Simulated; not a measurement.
# Gd2As2, PBE: a self-consistent calculation at fixed positions

Program: an electronic-structure code (development build), plane waves with its own PAW datasets. The cell is strained, with displaced atoms. It was generated, and needn't be a real material.

## Input

Lengths are in Å, energies in eV and positions fractional. Keys for the starting density, mixing and convergence are left out.

```yaml
crystal:
  lattice:
    - [-3.015005, 0.032223, 2.976063]
    - [2.959976, -0.041496, 2.921034]
    - [-0.073719, 6.025903, -0.009273]
  atoms:
    - { symbol: Gd, position: [0.928524, 0.002779, 0.983037] }
    - { symbol: Gd, position: [0.499049, 0.513351, 0.48632] }
    - { symbol: As, position: [0.983123, 0.047811, 0.488046] }
    - { symbol: As, position: [0.514718, 0.477088, 0.03103] }
kpoints:
  mp_grid: { grid: [4, 4, 3], shift: [0.0, 0.5, 0.5] }
magnetization:
  spin_polarized: false
scf:
  occupations: { method: fermi_dirac }
  lower_state_search: "off"
hamiltonian:
  pseudopotentials: { kind: paw }
  xc: pbe
basis:
  ecutwfc: 420
```

## Result

- Free energy: -28367.6979 eV per cell, -7091.9245 eV per atom (its zero depends on the PAW datasets)
- Energy extrapolated to zero smearing: -28366.8548 eV per cell
- Valence electrons: 66
- k-points at the start of the run: 24
- Spin: not polarised

Electrons near each atom are the smooth valence density's integral over a sphere (radii in Å: Gd 1.40, As 1.40). The spheres may overlap, only waves up to 11 Å⁻¹ are summed, and the values aren't ionic charges.

| Atom | Electrons |
|---|---|
| Gd 1 | 15.84 |
| Gd 2 | 15.82 |
| As 3 | 14.14 |
| As 4 | 14.21 |

Long-wave Fourier components of the smooth valence density, as the integral over the cell of the density times exp(-iG·r), in electrons:

| h k l | d, Å | Re | Im |
|---|---|---|---|
| 0 0 1 | 6.024 | -0.25 | -3.34 |
| 1 0 0 | 4.236 | -1.34 | 8.15 |
| 0 1 0 | 4.158 | -0.38 | -4.48 |
| 1 0 1 | 3.490 | 0.18 | 8.51 |
| 0 1 -1 | 3.454 | 2.48 | -3.07 |
| 1 0 -1 | 3.441 | 0.67 | 1.53 |
| 0 1 1 | 3.391 | 1.55 | 4.07 |
| 0 0 2 | 3.012 | 40.1 | 1.66 |
| 1 -1 0 | 2.986 | 38.8 | 7.23 |
| 1 1 0 | 2.948 | 39.4 | 2.09 |
| 1 -1 1 | 2.702 | -1.17 | -4.76 |
| 1 1 -1 | 2.652 | -0.29 | 9.20 |
| 1 -1 -1 | 2.650 | -0.12 | -0.14 |
| 1 1 1 | 2.644 | -1.34 | 4.48 |

This state isn't known to be the ground state. Spin polarisation was switched off, and a magnetic state may lie much lower.
